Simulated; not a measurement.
# Au2GaIn, a composed functional with spin-orbit coupling: a self-consistent calculation at fixed positions

Program: an electronic-structure code (development build), plane waves with its own PAW datasets. The cell is a known structure type with other elements put in, then strained and with its atoms displaced. It was generated, and needn't be a real material.

## Input

Lengths are in Å, energies in eV and positions fractional. Keys for the starting density, mixing and convergence are left out.

```yaml
crystal:
  lattice:
    - [-0.028643, 3.215419, 3.241418]
    - [3.248809, -0.022533, 3.235308]
    - [3.228387, 3.188886, -0.002111]
  atoms:
    - { symbol: Au, position: [0.260028, 0.241368, 0.204074] }
    - { symbol: Au, position: [0.717941, 0.746136, 0.741679] }
    - { symbol: Ga, position: [0.852739, 0.991374, 0.060268] }
    - { symbol: In, position: [0.601727, 0.444769, 0.527443] }
kpoints:
  mp_grid: { grid: [3, 3, 3], shift: [0, 0, 0] }
magnetization:
  noncollinear: true
  spin_orbit: true
scf:
  occupations: { method: fermi_dirac }
hamiltonian:
  pseudopotentials: { kind: paw_fr }
  xc:
    exchange: pbe
    correlation: pbe
    exx: [{ coeff: 0.263, omega: 0.856 }, { coeff: 0.103 }]
basis:
  ecutwfc: 420
```

## Result

The hybrid ran on the mesh above. Its free energy and density were then corrected to a 5×5×5 mesh, by adding the change that a PBE run showed between the two meshes.

- Free energy: -35705.7140 eV per cell, -8926.4285 eV per atom (its zero depends on the PAW datasets)
- Valence electrons: 64
- k-points at the start of the run: 14
- Spin: spinor wavefunctions, with every site's spin moment under 0.01 μB

Electrons near each atom are the smooth valence density's integral over a sphere (radii in Å: Au 1.40, Ga 1.40, In 1.40). The spheres may overlap, only waves up to 11 Å⁻¹ are summed, and the values aren't ionic charges.

| Atom | Electrons |
|---|---|
| Au 1 | 18.19 |
| Au 2 | 18.13 |
| Ga 3 | 12.42 |
| In 4 | 11.98 |

Long-wave Fourier components of the smooth valence density, as its integral over the cell times exp(-iG·r), in electrons:

| h k l | d, Å | Re | Im |
|---|---|---|---|
| 1 0 0 | 3.759 | -4.74 | 13.1 |
| 0 1 0 | 3.750 | 2.11 | -2.47 |
| 0 0 1 | 3.718 | 3.78 | -1.64 |
| 1 1 1 | 3.715 | 0.37 | 9.67 |
| 0 1 1 | 3.253 | -7.39 | -6.82 |
| 1 1 0 | 3.239 | -11.7 | 2.85 |
| 1 0 1 | 3.213 | -10.6 | -6.84 |
| 1 -1 0 | 2.303 | 25.3 | 1.61 |
| 1 0 -1 | 2.298 | 23.8 | 3.07 |
| 1 2 1 | 2.292 | 28.1 | 9.43 |
| 2 1 1 | 2.283 | 18.8 | 8.35 |
| 0 1 -1 | 2.280 | 28.7 | 3.71 |
| 1 1 2 | 2.269 | 27.2 | 5.76 |
| 1 -1 -1 | 1.968 | 2.50 | 9.35 |

This state isn't known to be the ground state.
